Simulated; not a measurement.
# TbO2, PBE +U: a self-consistent calculation at fixed positions

Program: an electronic-structure code (development build), plane waves with its own PAW datasets. The cell is a known structure type with other elements put in, at an estimated volume. It was generated, and needn't be a real material.

## Input

Lengths are in Å, energies in eV and positions fractional. Keys for the starting density, mixing and convergence are left out.

```yaml
crystal:
  lattice:
    - [0.0, 2.6250726, 2.6250726]
    - [2.6250726, 0.0, 2.6250726]
    - [2.6250726, 2.6250726, 0.0]
  atoms:
    - { symbol: Tb, position: [0.0, 0.0, 0.0], spin: 7.0 }
    - { symbol: O, position: [0.25, 0.25, 0.25] }
    - { symbol: O, position: [0.75, 0.75, 0.75] }
kpoints:
  mp_grid: { grid: [6, 6, 6], shift: [0.0, 0.0, 0.0] }
magnetization:
  spin_polarized: true
scf:
  occupations: { method: fermi_dirac }
hamiltonian:
  pseudopotentials: { kind: paw }
  xc: pbe
  hubbard:
    projectors: all-electron-ortho-atomic
    sites: [{ species: Tb, l: f, u_eff: 2.05 }]
basis:
  ecutwfc: 420
```

## Result

- Free energy: -11082.0390 eV per cell, -3694.0130 eV per atom (its zero depends on the PAW datasets)
- Energy extrapolated to zero smearing: -11082.0309 eV per cell
- Valence electrons: 31
- k-points at the start of the run: 16
- Spin: collinear
- Total spin moment of the cell: about 7.0 μB

Electrons near each atom are the smooth valence density's integral over a sphere (radii in Å: Tb 1.40, O 0.95). The spheres may overlap, only waves up to 11 Å⁻¹ are summed, and the values aren't ionic charges. The spin moments are the program's own, from other spheres that don't overlap.

| Atom | Electrons | Spin moment, μB |
|---|---|---|
| Tb 1 | 16.91 | 6.32 |
| O 2 | 5.71 | 0.27 |
| O 3 | 5.71 | 0.27 |

Eigenvalues of the Hubbard occupation matrices (spin up; spin down):

- Tb 1 4f: 1.00 1.00 1.00 1.00 1.00 1.00 1.00; 0.04 0.04 0.04 0.11 0.11 0.11 0.27

Long-wave Fourier components of the smooth valence density, as its integral over the cell times exp(-iG·r), in electrons:

| h k l | d, Å | Re | Im |
|---|---|---|---|
| 0 0 1 | 3.031 | 11.5 | 0.00 |
| 0 1 0 | 3.031 | 11.5 | 0.00 |
| 1 0 0 | 3.031 | 11.5 | 0.00 |
| 1 1 1 | 3.031 | 11.5 | 0.00 |
| 0 1 1 | 2.625 | 1.92 | 0.00 |
| 1 0 1 | 2.625 | 1.92 | 0.00 |
| 1 1 0 | 2.625 | 1.92 | 0.00 |
| 0 1 -1 | 1.856 | 12.1 | 0.00 |
| 1 0 -1 | 1.856 | 12.1 | 0.00 |
| 1 1 2 | 1.856 | 12.1 | 0.00 |
| 1 2 1 | 1.856 | 12.1 | 0.00 |
| 1 -1 0 | 1.856 | 12.1 | 0.00 |
| 2 1 1 | 1.856 | 12.1 | 0.00 |
| 0 1 2 | 1.583 | 5.03 | 0.00 |

This state isn't known to be the ground state. An open f shell has many self-consistent states, and a run often ends in a higher one.
